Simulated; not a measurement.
# Tl4Sb4S8, PBE: a self-consistent calculation at fixed positions

Program: an electronic-structure code (development build), plane waves with its own PAW datasets. The cell matches entry 9007704 of the Crystallography Open Database, at 1.018 times its volume per atom.

## Input

Lengths are in Å, energies in eV and positions fractional. Keys for the starting density, mixing and convergence are left out.

```yaml
crystal:
  lattice:
    - [6.15995169, 0.0, 0.0]
    - [-1.44675867, 6.16345269, 0.0]
    - [-1.73771402, -2.81330617, 11.44117214]
  atoms:
    - { symbol: Tl, position: [0.5616, 0.3084, 0.6619] }
    - { symbol: Tl, position: [0.4384, 0.6916, 0.3381] }
    - { symbol: Tl, position: [0.1056, 0.2846, 0.918] }
    - { symbol: Tl, position: [0.8944, 0.7154, 0.082] }
    - { symbol: Sb, position: [0.5961, 0.2163, 0.1583] }
    - { symbol: Sb, position: [0.4039, 0.7837, 0.8417] }
    - { symbol: Sb, position: [0.0359, 0.2156, 0.407] }
    - { symbol: Sb, position: [0.9641, 0.7844, 0.593] }
    - { symbol: S, position: [0.412, 0.82, 0.0956] }
    - { symbol: S, position: [0.588, 0.18, 0.9044] }
    - { symbol: S, position: [0.001, 0.222, 0.1769] }
    - { symbol: S, position: [0.999, 0.778, 0.8231] }
    - { symbol: S, position: [0.632, 0.221, 0.3806] }
    - { symbol: S, position: [0.368, 0.779, 0.6194] }
    - { symbol: S, position: [0.985, 0.811, 0.3603] }
    - { symbol: S, position: [0.015, 0.189, 0.6397] }
kpoints:
  mp_grid: { grid: [3, 3, 2], shift: [0.5, 0.5, 0.5] }
magnetization:
  spin_polarized: false
scf:
  occupations: { method: fermi_dirac, width: 0.0356 }
hamiltonian:
  pseudopotentials: { kind: paw }
  xc: pbe
basis:
  ecutwfc: 420
```

## Result

- Free energy: -78936.4058 eV per cell, -4933.5254 eV per atom (its zero depends on the PAW datasets)
- Energy extrapolated to zero smearing: -78936.4058 eV per cell
- Valence electrons: 160
- k-points at the start of the run: 9
- Spin: not polarised

Electrons near each atom are the smooth valence density's integral over a sphere (radii in Å: Tl 1.40, Sb 1.40, S 1.32). The spheres may overlap, only waves up to 11 Å⁻¹ are summed, and the values aren't ionic charges.

| Atom | Electrons |
|---|---|
| Tl 1 | 11.15 |
| Tl 2 | 11.15 |
| Tl 3 | 11.16 |
| Tl 4 | 11.16 |
| Sb 5 | 13.03 |
| Sb 6 | 13.03 |
| Sb 7 | 12.99 |
| Sb 8 | 12.99 |
| S 9 | 5.28 |
| S 10 | 5.28 |
| S 11 | 5.28 |
| S 12 | 5.28 |
| S 13 | 5.29 |
| S 14 | 5.29 |
| S 15 | 5.27 |
| S 16 | 5.27 |

Long-wave Fourier components of the smooth valence density, as its integral over the cell times exp(-iG·r), in electrons:

| h k l | d, Å | Re | Im |
|---|---|---|---|
| 0 0 1 | 11.441 | -0.93 | 0.00 |
| 0 1 0 | 5.985 | 9.70 | 0.00 |
| 0 1 -1 | 5.915 | 9.05 | 0.00 |
| 1 0 0 | 5.876 | 5.38 | 0.00 |
| 0 0 2 | 5.721 | -2.40 | 0.00 |
| 1 0 -1 | 5.712 | -21.6 | 0.00 |
| 1 -1 0 | 4.891 | -8.18 | 0.00 |
| 0 1 1 | 4.849 | -10.5 | 0.00 |
| 1 0 1 | 4.848 | 0.35 | 0.00 |
| 0 1 -2 | 4.739 | -0.46 | 0.00 |
| 1 0 -2 | 4.582 | 0.42 | 0.00 |
| 1 -1 1 | 4.545 | -5.01 | 0.00 |
| 1 -1 -1 | 4.452 | -19.3 | 0.00 |
| 1 1 -1 | 3.873 | -14.8 | 0.00 |

This state isn't known to be the ground state.
